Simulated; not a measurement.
# NiSnF6, PBE: a self-consistent calculation at fixed positions

Program: an electronic-structure code (development build), plane waves with its own PAW datasets. The cell is a slab in vacuum. It was generated, and needn't be a real material.

## Input

Lengths are in Å, energies in eV and positions fractional. Keys for the starting density, mixing and convergence are left out.

```yaml
crystal:
  lattice:
    - [5.248257, 0.0, 0.0]
    - [2.403147, -4.33683, 0.0]
    - [0.0, 0.0, 11.391365]
  atoms:
    - { symbol: Ni, position: [0.483186, 0.419028, 0.074136] }
    - { symbol: Sn, position: [0.794305, 0.691793, 0.24748] }
    - { symbol: F, position: [0.258289, 0.910283, 0.045074] }
    - { symbol: F, position: [0.052295, 0.945624, 0.280857] }
    - { symbol: F, position: [0.063192, 0.369983, 0.17444] }
    - { symbol: F, position: [0.645582, 0.903827, 0.065164] }
    - { symbol: F, position: [0.586722, 0.485845, 0.248905] }
    - { symbol: F, position: [0.468757, 0.105566, 0.349566] }
kpoints:
  mp_grid: { grid: [4, 4, 1], shift: [0.5, 0.5, 0.0] }
magnetization:
  spin_polarized: false
scf:
  occupations: { method: fermi_dirac }
  lower_state_search: "off"
hamiltonian:
  pseudopotentials: { kind: paw }
  xc: pbe
basis:
  ecutwfc: 420
```

## Result

- Free energy: -16706.2391 eV per cell, -2088.2799 eV per atom (its zero depends on the PAW datasets)
- Energy extrapolated to zero smearing: -16706.0411 eV per cell
- Valence electrons: 74
- k-points at the start of the run: 8
- Spin: not polarised

Electrons near each atom are the smooth valence density's integral over a sphere (radii in Å: Ni 1.38, Sn 1.40, F 0.96). The spheres may overlap, only waves up to 11 Å⁻¹ are summed, and the values aren't ionic charges.

| Atom | Electrons |
|---|---|
| Ni 1 | 16.72 |
| Sn 2 | 12.89 |
| F 3 | 6.53 |
| F 4 | 6.57 |
| F 5 | 6.81 |
| F 6 | 6.59 |
| F 7 | 6.77 |
| F 8 | 6.56 |

Long-wave Fourier components of the smooth valence density, as the integral over the cell of the density times exp(-iG·r), in electrons:

| h k l | d, Å | Re | Im |
|---|---|---|---|
| 0 0 1 | 11.391 | 26.5 | -51.1 |
| 0 0 2 | 5.696 | -10.2 | -18.4 |
| 1 0 0 | 4.591 | -16.5 | 4.41 |
| 1 1 0 | 4.388 | 0.23 | 1.99 |
| 0 1 0 | 4.337 | -5.77 | 2.08 |
| 1 0 1 | 4.258 | -4.87 | 2.36 |
| 1 0 -1 | 4.258 | -19.2 | -7.72 |
| 1 1 1 | 4.095 | 7.51 | 4.85 |
| 1 1 -1 | 4.095 | 8.02 | -2.09 |
| 0 1 1 | 4.053 | -5.58 | 5.88 |
| 0 1 -1 | 4.053 | -10.6 | -6.07 |
| 0 0 3 | 3.797 | 11.0 | -5.13 |
| 1 0 2 | 3.574 | -15.9 | -4.62 |
| 1 0 -2 | 3.574 | -14.6 | -17.3 |

This state isn't known to be the ground state. Spin polarisation was switched off, and a magnetic state may lie much lower.
